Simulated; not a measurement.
# Na2P2F10, a composed functional: a self-consistent calculation at fixed positions

Program: an electronic-structure code (development build), plane waves with its own PAW datasets. The cell is a known structure type with other elements put in, at an estimated volume, with no exact symmetry. It was generated, and needn't be a real material.

## Input

Lengths are in Å, energies in eV and positions fractional. Keys for the starting density, mixing and convergence are left out.

```yaml
crystal:
  lattice:
    - [3.99166518, 3.90462468, -0.22584472]
    - [4.04339964, -3.95773213, -0.12426366]
    - [4.05807952, 0.0655108, -7.49150418]
  atoms:
    - { symbol: Na, position: [0.760987, 0.260997, 0.489151] }
    - { symbol: Na, position: [0.210096, 0.792188, 0.985377] }
    - { symbol: P, position: [0.856753, 0.626167, 0.76191] }
    - { symbol: P, position: [0.599319, 0.893101, 0.289688] }
    - { symbol: F, position: [0.021821, 0.40098, 0.268837] }
    - { symbol: F, position: [0.446318, 0.108234, 0.744895] }
    - { symbol: F, position: [0.888328, 0.824715, 0.582575] }
    - { symbol: F, position: [0.883996, 0.922404, 0.111344] }
    - { symbol: F, position: [0.085892, 0.551852, 0.848688] }
    - { symbol: F, position: [0.568886, 0.081255, 0.351164] }
    - { symbol: F, position: [0.781809, 0.371664, 0.754128] }
    - { symbol: F, position: [0.349171, 0.822302, 0.215482] }
    - { symbol: F, position: [0.520682, 0.499357, 0.976341] }
    - { symbol: F, position: [0.547058, 0.526759, 0.47228] }
kpoints:
  mp_grid: { grid: [4, 4, 3], shift: [0.0, 0.5, 0.0] }
magnetization:
  spin_polarized: false
scf:
  occupations: { method: fermi_dirac, width: 0.0129 }
  lower_state_search: "off"
hamiltonian:
  pseudopotentials: { kind: paw }
  xc: { exchange: { pbe: 0.12, b88: 0.88 }, correlation: pbe }
basis:
  ecutwfc: 420
```

## Result

- Free energy: -12585.4477 eV per cell, -898.9606 eV per atom (its zero depends on the PAW datasets)
- Energy extrapolated to zero smearing: -12585.4432 eV per cell
- Valence electrons: 98
- k-points at the start of the run: 24
- Spin: not polarised

Electrons near each atom are the smooth valence density's integral over a sphere (radii in Å: Na 1.40, P 1.39, F 0.96). The spheres may overlap, only waves up to 11 Å⁻¹ are summed, and the values aren't ionic charges.

| Atom | Electrons |
|---|---|
| Na 1 | 9.35 |
| Na 2 | 8.52 |
| P 3 | 8.31 |
| P 4 | 8.22 |
| F 5 | 6.71 |
| F 6 | 6.67 |
| F 7 | 6.86 |
| F 8 | 6.74 |
| F 9 | 6.71 |
| F 10 | 7.00 |
| F 11 | 6.83 |
| F 12 | 6.63 |
| F 13 | 6.61 |
| F 14 | 6.63 |

Long-wave Fourier components of the smooth valence density, as its integral over the cell times exp(-iG·r), in electrons:

| h k l | d, Å | Re | Im |
|---|---|---|---|
| 0 0 1 | 7.306 | -0.66 | -0.63 |
| 1 0 1 | 5.306 | 2.80 | -16.2 |
| 0 1 1 | 5.304 | 1.96 | 3.72 |
| 0 1 0 | 5.247 | -5.22 | 5.73 |
| 1 0 0 | 5.123 | -3.63 | 12.8 |
| 1 1 1 | 4.016 | 0.36 | -1.21 |
| 1 -1 0 | 3.930 | -21.0 | -8.49 |
| 1 0 2 | 3.769 | 0.05 | -4.90 |
| 0 1 2 | 3.720 | 4.03 | -5.66 |
| 0 1 -1 | 3.662 | -5.85 | 24.9 |
| 0 0 2 | 3.653 | -1.56 | 6.72 |
| 1 1 2 | 3.595 | 37.3 | 2.10 |
| 1 0 -1 | 3.577 | 9.19 | -22.7 |
| 1 -1 1 | 3.499 | 18.2 | 1.04 |

This state isn't known to be the ground state.
